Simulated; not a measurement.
# Yb2In2Pd4, PBE +U: a self-consistent calculation at fixed positions

Program: an electronic-structure code (development build), plane waves with its own PAW datasets. The cell is a known structure type with other elements put in, at an estimated volume. It was generated, and needn't be a real material.

## Input

Lengths are in Å, energies in eV and positions fractional. Keys for the starting density, mixing and convergence are left out.

```yaml
crystal:
  lattice:
    - [3.30226694, 3.30226694, 6.60453387]
    - [-3.30226694, 3.30226694, 0.0]
    - [3.30226694, 3.30226694, 0.0]
  atoms:
    - { symbol: Yb, position: [0.0, 0.5, 0.5] }
    - { symbol: Yb, position: [0.5, 0.0, 0.5] }
    - { symbol: In, position: [0.0, 0.0, 0.0] }
    - { symbol: In, position: [0.5, 0.5, 0.0] }
    - { symbol: Pd, position: [0.25, 0.0, 0.25] }
    - { symbol: Pd, position: [0.75, 0.5, 0.25] }
    - { symbol: Pd, position: [0.25, 0.5, 0.75] }
    - { symbol: Pd, position: [0.75, 0.0, 0.75] }
kpoints:
  mp_grid: { grid: [3, 4, 5], shift: [0.0, 0.0, 0.0] }
magnetization:
  spin_polarized: true
scf:
  occupations: { method: fermi_dirac, width: 0.1019 }
hamiltonian:
  pseudopotentials: { kind: paw }
  xc: pbe
  hubbard:
    projectors: all-electron-ortho-atomic
    sites:
      - { species: Pd, l: d, u_eff: 2.86 }
      - { species: Yb, l: f, u_eff: 6.22 }
basis:
  ecutwfc: 420
```

## Result

- Free energy: -66677.9206 eV per cell, -8334.7401 eV per atom (its zero depends on the PAW datasets)
- Energy extrapolated to zero smearing: -66677.8580 eV per cell
- Valence electrons: 146
- k-points at the start of the run: 24
- Spin: collinear, with every site's spin moment under 0.01 μB

Electrons near each atom are the smooth valence density's integral over a sphere (radii in Å: Yb 1.40, In 1.40, Pd 1.40). The spheres may overlap, only waves up to 11 Å⁻¹ are summed, and the values aren't ionic charges.

| Atom | Electrons |
|---|---|
| Yb 1 | 22.35 |
| Yb 2 | 22.35 |
| In 3 | 11.58 |
| In 4 | 11.58 |
| Pd 5 | 17.42 |
| Pd 6 | 17.42 |
| Pd 7 | 17.42 |
| Pd 8 | 17.42 |

Long-wave Fourier components of the smooth valence density, as its integral over the cell times exp(-iG·r), in electrons:

| h k l | d, Å | Re | Im |
|---|---|---|---|
| 1 1 0 | 3.813 | -19.3 | 0.00 |
| 1 -1 0 | 3.813 | -19.3 | 0.00 |
| 2 0 1 | 3.813 | -19.3 | 0.00 |
| 0 0 1 | 3.813 | -19.3 | 0.00 |
| 1 1 1 | 3.302 | 0.93 | 0.00 |
| 1 -1 1 | 3.302 | 0.93 | 0.00 |
| 2 0 0 | 3.302 | 0.93 | 0.00 |
| 0 2 0 | 2.335 | 75.9 | 0.00 |
| 2 0 2 | 2.335 | 75.9 | 0.00 |
| 1 -1 -1 | 2.335 | 75.9 | 0.00 |
| 3 1 1 | 2.335 | 75.9 | 0.00 |
| 3 -1 1 | 2.335 | 75.9 | 0.00 |
| 1 1 -1 | 2.335 | 75.9 | 0.00 |
| 0 2 1 | 1.991 | -14.4 | 0.00 |

This state isn't known to be the ground state.
